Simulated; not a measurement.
# F6CaPb, r2SCAN0: a self-consistent calculation at fixed positions

Program: an electronic-structure code (development build), plane waves with its own PAW datasets. The cell is strained, with displaced atoms. It was generated, and needn't be a real material.

## Input

Lengths are in Å, energies in eV and positions fractional. Keys for the starting density, mixing and convergence are left out.

```yaml
crystal:
  lattice:
    - [-0.030233, 4.426225, 4.408431]
    - [4.249603, 0.061599, 4.316599]
    - [4.230907, 4.315697, 0.080295]
  atoms:
    - { symbol: F, position: [0.73069, 0.239907, 0.248954] }
    - { symbol: F, position: [0.277154, 0.736876, 0.269855] }
    - { symbol: F, position: [0.256439, 0.796913, 0.730614] }
    - { symbol: F, position: [0.742515, 0.24741, 0.757638] }
    - { symbol: F, position: [0.245957, 0.240508, 0.790256] }
    - { symbol: F, position: [0.751342, 0.793201, 0.209287] }
    - { symbol: Ca, position: [0.541987, 0.51496, 0.466136] }
    - { symbol: Pb, position: [0.026041, 0.970246, 0.022532] }
kpoints:
  mp_grid: { grid: [2, 2, 2], shift: [0, 0, 0] }
magnetization:
  spin_polarized: false
scf:
  occupations: { method: fermi_dirac }
hamiltonian:
  pseudopotentials: { kind: paw }
  xc: r2scan0
basis:
  ecutwfc: 500
```

## Result

The hybrid ran on the mesh above. Its free energy and density were then corrected to a 4×4×4 mesh, by adding the change that an r2SCAN run showed between the two meshes.

- Free energy: -18600.0762 eV per cell, -2325.0095 eV per atom (its zero depends on the PAW datasets)
- Valence electrons: 66
- k-points at the start of the run: 8
- Spin: not polarised

Electrons near each atom are the smooth valence density's integral over a sphere (radii in Å: F 0.96, Ca 1.40, Pb 1.40). The spheres may overlap, only waves up to 11 Å⁻¹ are summed, and the values aren't ionic charges.

| Atom | Electrons |
|---|---|
| F 1 | 6.75 |
| F 2 | 6.76 |
| F 3 | 6.76 |
| F 4 | 6.73 |
| F 5 | 6.71 |
| F 6 | 6.79 |
| Ca 7 | 8.76 |
| Pb 8 | 11.94 |

Long-wave Fourier components of the smooth valence density, as its integral over the cell times exp(-iG·r), in electrons:

| h k l | d, Å | Re | Im |
|---|---|---|---|
| 1 0 0 | 5.060 | 0.60 | 0.40 |
| 1 1 1 | 5.012 | 2.98 | 0.09 |
| 0 1 0 | 4.920 | 6.65 | 1.91 |
| 0 0 1 | 4.891 | 4.85 | -2.89 |
| 1 0 1 | 4.337 | 28.6 | 0.10 |
| 1 1 0 | 4.320 | 28.7 | -2.13 |
| 0 1 1 | 4.255 | 29.1 | 0.11 |
| 2 1 1 | 3.123 | 1.25 | -1.40 |
| 1 -1 0 | 3.055 | 1.57 | -2.82 |
| 1 0 -1 | 3.035 | 1.85 | -2.37 |
| 1 2 1 | 3.028 | 2.93 | 2.12 |
| 1 1 2 | 3.021 | 1.42 | -1.08 |
| 0 1 -1 | 3.002 | 1.90 | -1.65 |
| 2 0 1 | 2.648 | 0.33 | -2.07 |

This state isn't known to be the ground state.
